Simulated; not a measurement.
# P3O8K, a composed functional: a self-consistent calculation at fixed positions

Program: an electronic-structure code (development build), plane waves with its own PAW datasets. The cell is a known structure type with other elements put in, at an estimated volume, with no exact symmetry. It was generated, and needn't be a real material.

## Input

Lengths are in Å, energies in eV and positions fractional. Keys for the starting density, mixing and convergence are left out.

```yaml
crystal:
  lattice:
    - [4.45451179, 2.77065395, 0.01370576]
    - [4.56221209, -2.9393916, -0.01511824]
    - [0.70275109, -0.05328626, -7.97710298]
  atoms:
    - { symbol: P, position: [0.623986, 0.623346, 0.706837] }
    - { symbol: P, position: [0.379084, 0.390549, 0.286573] }
    - { symbol: O, position: [0.227787, 0.211487, 0.449268] }
    - { symbol: O, position: [0.795309, 0.768332, 0.551512] }
    - { symbol: P, position: [0.014088, 0.990083, 0.50874] }
    - { symbol: K, position: [0.000877, 0.989054, 0.993549] }
    - { symbol: O, position: [0.274475, 0.755431, 0.683701] }
    - { symbol: O, position: [0.220085, 0.729287, 0.330063] }
    - { symbol: O, position: [0.736188, 0.236961, 0.321255] }
    - { symbol: O, position: [0.77159, 0.257125, 0.675111] }
    - { symbol: O, position: [0.679119, 0.695956, 0.906505] }
    - { symbol: O, position: [0.309967, 0.317074, 0.100945] }
kpoints:
  mp_grid: { grid: [4, 4, 3], shift: [0.0, 0.5, 0.0] }
magnetization:
  spin_polarized: false
scf:
  occupations: { method: methfessel_paxton, width: 0.0921 }
  lower_state_search: "off"
hamiltonian:
  pseudopotentials: { kind: paw }
  xc: { exchange: r2scan, correlation: pbesol }
basis:
  ecutwfc: 500
```

## Result

- Free energy: -8383.2866 eV per cell, -698.6072 eV per atom (its zero depends on the PAW datasets)
- Energy extrapolated to zero smearing: -8383.2866 eV per cell
- Valence electrons: 72
- k-points at the start of the run: 24
- Spin: not polarised

Electrons near each atom are the smooth valence density's integral over a sphere (radii in Å: P 1.39, O 0.95, K 1.40). The spheres may overlap, only waves up to 11 Å⁻¹ are summed, and the values aren't ionic charges.

| Atom | Electrons |
|---|---|
| P 1 | 5.99 |
| P 2 | 6.21 |
| O 3 | 5.58 |
| O 4 | 5.62 |
| P 5 | 4.51 |
| K 6 | 7.80 |
| O 7 | 5.72 |
| O 8 | 5.68 |
| O 9 | 5.64 |
| O 10 | 5.60 |
| O 11 | 5.57 |
| O 12 | 5.63 |

Long-wave Fourier components of the smooth valence density, as its integral over the cell times exp(-iG·r), in electrons:

| h k l | d, Å | Re | Im |
|---|---|---|---|
| 0 0 1 | 7.977 | -9.69 | 0.43 |
| 0 1 0 | 4.898 | 2.90 | 1.03 |
| 1 0 0 | 4.738 | 3.83 | -0.44 |
| 1 1 0 | 4.489 | 12.7 | 1.08 |
| 0 1 1 | 4.283 | -12.4 | 1.22 |
| 1 0 1 | 4.143 | -12.6 | 0.24 |
| 0 1 -1 | 4.073 | 12.2 | -0.40 |
| 1 1 1 | 4.067 | 9.58 | 0.58 |
| 1 0 -1 | 4.008 | 10.5 | 0.21 |
| 0 0 2 | 3.988 | 3.71 | 0.33 |
| 1 1 -1 | 3.773 | -12.5 | -0.42 |
| 0 1 2 | 3.182 | 6.62 | 1.79 |
| 1 1 2 | 3.120 | -9.41 | 0.47 |
| 1 0 2 | 3.110 | 7.51 | 0.11 |

This state isn't known to be the ground state.
